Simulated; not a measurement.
# F6Cr2, r2SCAN +U: a self-consistent calculation at fixed positions

Program: an electronic-structure code (development build), plane waves with its own PAW datasets. The cell is a known structure type with other elements put in, at an estimated volume. It was generated, and needn't be a real material.

## Input

Lengths are in Å, energies in eV and positions fractional. Keys for the starting density, mixing and convergence are left out.

```yaml
crystal:
  lattice:
    - [5.514853, 0.0, 0.0]
    - [-2.329621, 4.501993, 0.0]
    - [-2.329621, 1.648246, 4.189419]
  atoms:
    - { symbol: F, position: [0.75, 0.62, 0.25] }
    - { symbol: F, position: [0.75, 0.88, 0.62] }
    - { symbol: F, position: [0.75, 0.25, 0.88] }
    - { symbol: F, position: [0.25, 0.38, 0.75] }
    - { symbol: F, position: [0.25, 0.12, 0.38] }
    - { symbol: F, position: [0.25, 0.75, 0.12] }
    - { symbol: Cr, position: [0.0, 0.0, 0.0], spin: 3.0 }
    - { symbol: Cr, position: [0.5, 0.5, 0.5], spin: 3.0 }
kpoints:
  mp_grid: { grid: [4, 4, 4], shift: [0.0, 0.0, 0.0] }
magnetization:
  spin_polarized: true
scf:
  occupations: { method: fermi_dirac, width: 0.0244 }
hamiltonian:
  pseudopotentials: { kind: paw }
  xc: r2scan
  hubbard:
    projectors: all-electron-ortho-atomic
    sites: [{ species: Cr, l: d, u_eff: 1.15 }]
basis:
  ecutwfc: 500
```

## Result

- Free energy: -11629.7532 eV per cell, -1453.7191 eV per atom (its zero depends on the PAW datasets)
- Energy extrapolated to zero smearing: -11629.7532 eV per cell
- Valence electrons: 70
- k-points at the start of the run: 36 (the crystal's symmetry wasn't imposed)
- Spin: collinear
- Total spin moment of the cell: about 6.0 μB

Electrons near each atom are the smooth valence density's integral over a sphere (radii in Å: F 0.96, Cr 1.40). The spheres may overlap, only waves up to 11 Å⁻¹ are summed, and the values aren't ionic charges. The spin moments are the program's own, from other spheres that don't overlap.

| Atom | Electrons | Spin moment, μB |
|---|---|---|
| F 1 | 6.74 | 0.01 |
| F 2 | 6.74 | 0.01 |
| F 3 | 6.74 | 0.01 |
| F 4 | 6.74 | 0.01 |
| F 5 | 6.74 | 0.01 |
| F 6 | 6.74 | 0.01 |
| Cr 7 | 13.47 | 2.51 |
| Cr 8 | 13.47 | 2.51 |

Long-wave Fourier components of the smooth valence density, as its integral over the cell times exp(-iG·r), in electrons:

| h k l | d, Å | Re | Im |
|---|---|---|---|
| 0 1 1 | 3.721 | 24.8 | 0.00 |
| 1 0 -1 | 3.721 | 24.8 | 0.00 |
| 1 -1 0 | 3.721 | 24.8 | 0.00 |
| 1 0 1 | 2.739 | 13.3 | 0.00 |
| 1 1 0 | 2.739 | 13.3 | 0.00 |
| 2 -1 -1 | 2.739 | 13.3 | 0.00 |
| 0 1 -1 | 2.534 | 2.21 | 0.00 |
| 1 -1 -2 | 2.534 | 2.21 | 0.00 |
| 1 -2 -1 | 2.534 | 2.21 | 0.00 |
| 2 0 0 | 2.337 | -12.5 | 0.00 |
| 1 -1 1 | 2.228 | -21.9 | 0.00 |
| 0 1 2 | 2.228 | 21.9 | 0.00 |
| 1 1 -1 | 2.228 | 21.9 | 0.00 |
| 0 2 1 | 2.228 | -21.9 | 0.00 |

This state isn't known to be the ground state.
